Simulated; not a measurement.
# As4Os4Ru4, a composed functional: a self-consistent calculation at fixed positions

Program: an electronic-structure code (development build), plane waves with its own PAW datasets. The cell is a known structure type with other elements put in, at an estimated volume. It was generated, and needn't be a real material.

## Input

Lengths are in Å, energies in eV and positions fractional. Keys for the starting density, mixing and convergence are left out.

```yaml
crystal:
  lattice:
    - [6.158537, 0.0, 0.0]
    - [0.0, 3.931964, 0.0]
    - [0.0, 0.0, 7.08565]
  atoms:
    - { symbol: As, position: [0.7567, 0.25, 0.3823] }
    - { symbol: As, position: [0.7433, 0.75, 0.8823] }
    - { symbol: As, position: [0.2567, 0.25, 0.1177] }
    - { symbol: As, position: [0.2433, 0.75, 0.6177] }
    - { symbol: Os, position: [0.0262, 0.25, 0.8295] }
    - { symbol: Os, position: [0.4738, 0.75, 0.3295] }
    - { symbol: Os, position: [0.5262, 0.25, 0.6705] }
    - { symbol: Os, position: [0.9738, 0.75, 0.1705] }
    - { symbol: Ru, position: [0.1418, 0.25, 0.4325] }
    - { symbol: Ru, position: [0.3582, 0.75, 0.9325] }
    - { symbol: Ru, position: [0.6418, 0.25, 0.0675] }
    - { symbol: Ru, position: [0.8582, 0.75, 0.5675] }
kpoints:
  mp_grid: { grid: [3, 5, 3], shift: [0.0, 0.5, 0.5] }
magnetization:
  spin_polarized: false
scf:
  occupations: { method: cold, width: 0.1903 }
  lower_state_search: "off"
hamiltonian:
  pseudopotentials: { kind: paw }
  xc: { exchange: r2scan, correlation: pbe }
basis:
  ecutwfc: 500
```

## Result

- Free energy: -88595.0811 eV per cell, -7382.9234 eV per atom (its zero depends on the PAW datasets)
- Energy extrapolated to zero smearing: -88595.0614 eV per cell
- Valence electrons: 188
- k-points at the start of the run: 12
- Spin: not polarised

Electrons near each atom are the smooth valence density's integral over a sphere (radii in Å: As 1.40, Os 1.40, Ru 1.40). The spheres may overlap, only waves up to 11 Å⁻¹ are summed, and the values aren't ionic charges.

| Atom | Electrons |
|---|---|
| As 1 | 14.91 |
| As 2 | 14.91 |
| As 3 | 14.91 |
| As 4 | 14.91 |
| Os 5 | 14.82 |
| Os 6 | 14.82 |
| Os 7 | 14.82 |
| Os 8 | 14.82 |
| Ru 9 | 15.61 |
| Ru 10 | 15.61 |
| Ru 11 | 15.61 |
| Ru 12 | 15.61 |

Long-wave Fourier components of the smooth valence density, as its integral over the cell times exp(-iG·r), in electrons:

| h k l | d, Å | Re | Im |
|---|---|---|---|
| 1 0 1 | 4.648 | -7.32 | 0.00 |
| 1 0 -1 | 4.648 | -7.32 | 0.00 |
| 0 0 2 | 3.543 | 10.5 | 0.00 |
| 0 1 1 | 3.438 | -11.0 | 0.00 |
| 0 1 -1 | 3.438 | 11.0 | 0.00 |
| 2 0 0 | 3.079 | -13.5 | 0.00 |
| 1 0 2 | 3.071 | -12.2 | 0.00 |
| 1 0 -2 | 3.071 | 12.2 | 0.00 |
| 1 1 1 | 3.002 | -5.04 | 0.00 |
| 1 1 -1 | 3.002 | -5.04 | 0.00 |
| 1 -1 1 | 3.002 | 5.04 | 0.00 |
| 1 -1 -1 | 3.002 | 5.04 | 0.00 |
| 2 0 1 | 2.824 | -2.87 | 0.00 |
| 2 0 -1 | 2.824 | 2.87 | 0.00 |

This state isn't known to be the ground state.
